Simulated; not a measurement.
# F12Fe2Sn2, PBE +U: a self-consistent calculation at fixed positions

Program: an electronic-structure code (development build), plane waves with its own PAW datasets. The cell matches entry 1537432 of the Crystallography Open Database, at 1.000 times its volume per atom.

## Input

Lengths are in Å, energies in eV and positions fractional. Keys for the starting density, mixing and convergence are left out.

```yaml
crystal:
  lattice:
    - [0.0, 3.04284355, 9.3759672]
    - [-2.63517628, -1.52142177, 9.3759672]
    - [2.63517628, -1.52142177, 9.3759672]
  atoms:
    - { symbol: F, position: [0.1055, 0.7035, 0.3155] }
    - { symbol: F, position: [0.6055, 0.2035, 0.8155] }
    - { symbol: F, position: [0.3155, 0.1055, 0.7035] }
    - { symbol: F, position: [0.8155, 0.6055, 0.2035] }
    - { symbol: F, position: [0.2035, 0.8155, 0.6055] }
    - { symbol: F, position: [0.7035, 0.3155, 0.1055] }
    - { symbol: F, position: [0.3945, 0.7965, 0.1845] }
    - { symbol: F, position: [0.8945, 0.2965, 0.6845] }
    - { symbol: F, position: [0.1845, 0.3945, 0.7965] }
    - { symbol: F, position: [0.6845, 0.8945, 0.2965] }
    - { symbol: F, position: [0.2965, 0.6845, 0.8945] }
    - { symbol: F, position: [0.7965, 0.1845, 0.3945] }
    - { symbol: Fe, position: [0.25, 0.25, 0.25], spin: 4.0 }
    - { symbol: Fe, position: [0.75, 0.75, 0.75], spin: -4.0 }
    - { symbol: Sn, position: [0.0, 0.0, 0.0] }
    - { symbol: Sn, position: [0.5, 0.5, 0.5] }
kpoints:
  mp_grid: { grid: [4, 4, 4], shift: [0.5, 0.5, 0.5] }
magnetization:
  spin_polarized: true
scf:
  occupations: { method: fermi_dirac, width: 0.0316 }
hamiltonian:
  pseudopotentials: { kind: paw }
  xc: pbe
  hubbard:
    projectors: all-electron-ortho-atomic
    sites: [{ species: Fe, l: d, u: 4.1, j: 0.71 }]
basis:
  ecutwfc: 420
```

## Result

- Free energy: -30708.4149 eV per cell, -1919.2759 eV per atom (its zero depends on the PAW datasets)
- Energy extrapolated to zero smearing: -30708.4149 eV per cell
- Valence electrons: 144
- k-points at the start of the run: 32 (the crystal's symmetry wasn't imposed)
- Spin: collinear
- Total spin moment of the cell: about 0.0 μB

Electrons near each atom are the smooth valence density's integral over a sphere (radii in Å: F 0.96, Fe 1.40, Sn 1.40). The spheres may overlap, only waves up to 11 Å⁻¹ are summed, and the values aren't ionic charges. The spin moments are the program's own, from other spheres that don't overlap.

| Atom | Electrons | Spin moment, μB |
|---|---|---|
| F 1 | 6.69 | -0.01 |
| F 2 | 6.69 | 0.01 |
| F 3 | 6.69 | -0.01 |
| F 4 | 6.69 | 0.01 |
| F 5 | 6.69 | 0.01 |
| F 6 | 6.69 | -0.01 |
| F 7 | 6.69 | -0.01 |
| F 8 | 6.69 | 0.01 |
| F 9 | 6.69 | -0.01 |
| F 10 | 6.69 | 0.01 |
| F 11 | 6.69 | 0.01 |
| F 12 | 6.69 | -0.01 |
| Fe 13 | 14.40 | 3.68 |
| Fe 14 | 14.40 | -3.68 |
| Sn 15 | 12.69 | 0.00 |
| Sn 16 | 12.69 | 0.00 |

Long-wave Fourier components of the smooth valence density, as its integral over the cell times exp(-iG·r), in electrons:

| h k l | d, Å | Re | Im |
|---|---|---|---|
| 2 2 2 | 4.688 | -5.03 | 0.00 |
| 0 1 1 | 4.341 | 6.26 | 0.00 |
| 1 0 1 | 4.341 | 6.29 | 0.00 |
| 1 1 0 | 4.341 | 6.20 | 0.00 |
| 2 1 1 | 3.829 | 35.4 | 0.00 |
| 1 1 2 | 3.829 | 35.5 | 0.00 |
| 1 2 1 | 3.829 | 35.5 | 0.00 |
| 2 3 3 | 2.785 | 43.6 | 0.00 |
| 3 2 3 | 2.785 | 43.6 | 0.00 |
| 3 3 2 | 2.785 | 43.6 | 0.00 |
| 1 0 -1 | 2.635 | 8.48 | 0.00 |
| 1 -1 0 | 2.635 | 8.32 | 0.00 |
| 0 1 -1 | 2.635 | 8.49 | 0.00 |
| 4 3 3 | 2.395 | -15.5 | 0.00 |

This state isn't known to be the ground state.
